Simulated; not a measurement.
# Cd3OOs, PBE with spin-orbit coupling: a self-consistent calculation at fixed positions

Program: an electronic-structure code (development build), plane waves with its own PAW datasets. The cell is a crystal's, with a point defect. It was generated, and needn't be a real material.

## Input

Lengths are in Å, energies in eV and positions fractional. Keys for the starting density, mixing and convergence are left out.

```yaml
crystal:
  lattice:
    - [4.446869, 0.014978, -0.117578]
    - [0.014978, 4.513776, -0.03255]
    - [-0.117578, -0.03255, 4.602376]
  atoms:
    - { symbol: Cd, position: [0.992383, 0.991535, 0.016641] }
    - { symbol: O, position: [0.50712, 0.512626, 0.530798] }
    - { symbol: Cd, position: [0.993959, 0.508807, 0.520844] }
    - { symbol: Os, position: [0.47874, 0.004608, 0.470789], spin: 2, spin_axis: [0.99964, 0.00337, -0.02643] }
    - { symbol: Cd, position: [0.485865, 0.495004, 0.977443] }
kpoints:
  mp_grid: { grid: [4, 4, 4], shift: [0.0, 0.0, 0.0] }
magnetization:
  noncollinear: true
  spin_orbit: true
scf:
  occupations: { method: gaussian, width: 0.0192 }
hamiltonian:
  pseudopotentials: { kind: paw_fr }
  xc: pbe
basis:
  ecutwfc: 420
```

## Result

- Free energy: -36747.6433 eV per cell, -7349.5287 eV per atom (its zero depends on the PAW datasets)
- Energy extrapolated to zero smearing: -36747.6428 eV per cell
- Valence electrons: 82
- k-points at the start of the run: 64
- Spin: spinor wavefunctions
- Total spin moment of the cell: about (0.1, 0.0, 0.0) μB

Electrons near each atom are the smooth valence density's integral over a sphere (radii in Å: Cd 1.40, O 0.95, Os 1.40). The spheres may overlap, only waves up to 11 Å⁻¹ are summed, and the values aren't ionic charges. The spin moments are the program's own, under a smooth weight round each atom that overlaps its neighbours', so an atom can show some of a neighbour's spin and they needn't add up to the total.

| Atom | Electrons | Spin moment (x, y, z), μB |
|---|---|---|
| Cd 1 | 18.68 | 0.00, 0.00, 0.00 |
| O 2 | 5.66 | 0.01, 0.00, 0.00 |
| Cd 3 | 18.76 | 0.00, 0.00, 0.00 |
| Os 4 | 14.42 | 0.04, 0.01, -0.01 |
| Cd 5 | 18.79 | 0.00, 0.00, 0.00 |

Long-wave Fourier components of the smooth valence density, as its integral over the cell times exp(-iG·r), in electrons:

| h k l | d, Å | Re | Im |
|---|---|---|---|
| 0 0 1 | 4.597 | -0.83 | 1.47 |
| 0 1 0 | 4.513 | -9.25 | 1.33 |
| 1 0 0 | 4.442 | -0.82 | -1.47 |
| 1 0 -1 | 3.281 | 0.14 | 0.68 |
| 0 1 -1 | 3.244 | 9.01 | 7.46 |
| 0 1 1 | 3.198 | 8.82 | -8.47 |
| 1 1 0 | 3.176 | 8.76 | 1.75 |
| 1 -1 0 | 3.156 | 9.07 | -1.97 |
| 1 0 1 | 3.115 | -0.24 | -0.75 |
| 1 1 -1 | 2.672 | 40.5 | 2.76 |
| 1 -1 -1 | 2.636 | 40.1 | 1.81 |
| 1 -1 1 | 2.570 | 38.7 | 3.81 |
| 1 1 1 | 2.557 | 38.6 | 4.68 |
| 0 0 2 | 2.299 | 40.6 | -1.07 |

This state isn't known to be the ground state.
